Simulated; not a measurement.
# YNi2Si2, r2SCAN: a self-consistent calculation at fixed positions

Program: an electronic-structure code (development build), plane waves with its own PAW datasets. The cell is a known structure type with other elements put in, at an estimated volume. It was generated, and needn't be a real material.

## Input

Lengths are in Å, energies in eV and positions fractional. Keys for the starting density, mixing and convergence are left out.

```yaml
crystal:
  lattice:
    - [0.0, 4.044076, 0.0]
    - [4.044076, 0.0, 0.0]
    - [2.022038, 2.022038, -4.82446]
  atoms:
    - { symbol: "Y", position: [0.0, 0.0, 0.0] }
    - { symbol: Ni, position: [0.75, 0.25, 0.5] }
    - { symbol: Ni, position: [0.25, 0.75, 0.5] }
    - { symbol: Si, position: [0.375, 0.375, 0.25] }
    - { symbol: Si, position: [0.625, 0.625, 0.75] }
kpoints:
  mp_grid: { grid: [5, 5, 4], shift: [0.0, 0.0, 0.5] }
magnetization:
  spin_polarized: false
scf:
  occupations: { method: fermi_dirac }
  lower_state_search: "off"
hamiltonian:
  pseudopotentials: { kind: paw }
  xc: r2scan
basis:
  ecutwfc: 500
```

## Result

- Free energy: -16832.6884 eV per cell, -3366.5377 eV per atom (its zero depends on the PAW datasets)
- Energy extrapolated to zero smearing: -16832.6353 eV per cell
- Valence electrons: 55
- k-points at the start of the run: 30
- Spin: not polarised

Electrons near each atom are the smooth valence density's integral over a sphere (radii in Å: Y 1.40, Ni 1.38, Si 1.40). The spheres may overlap, only waves up to 11 Å⁻¹ are summed, and the values aren't ionic charges.

| Atom | Electrons |
|---|---|
| Y 1 | 8.81 |
| Ni 2 | 17.85 |
| Ni 3 | 17.85 |
| Si 4 | 3.61 |
| Si 5 | 3.61 |

Long-wave Fourier components of the smooth valence density, as its integral over the cell times exp(-iG·r), in electrons:

| h k l | d, Å | Re | Im |
|---|---|---|---|
| 0 0 1 | 4.824 | -24.2 | 0.00 |
| 0 1 0 | 3.730 | 3.99 | 0.00 |
| 0 1 1 | 3.730 | 3.99 | 0.00 |
| 1 0 0 | 3.730 | 3.99 | 0.00 |
| 1 0 1 | 3.730 | 3.99 | 0.00 |
| 1 1 1 | 2.860 | -19.9 | 0.00 |
| 1 -1 0 | 2.860 | -19.9 | 0.00 |
| 0 1 2 | 2.517 | 4.92 | 0.00 |
| 0 1 -1 | 2.517 | 4.91 | 0.00 |
| 1 0 2 | 2.517 | 4.92 | 0.00 |
| 1 0 -1 | 2.517 | 4.91 | 0.00 |
| 1 1 0 | 2.460 | 28.4 | 0.00 |
| 1 1 2 | 2.460 | 28.4 | 0.00 |
| 1 -1 1 | 2.460 | 28.4 | 0.00 |

This state isn't known to be the ground state.
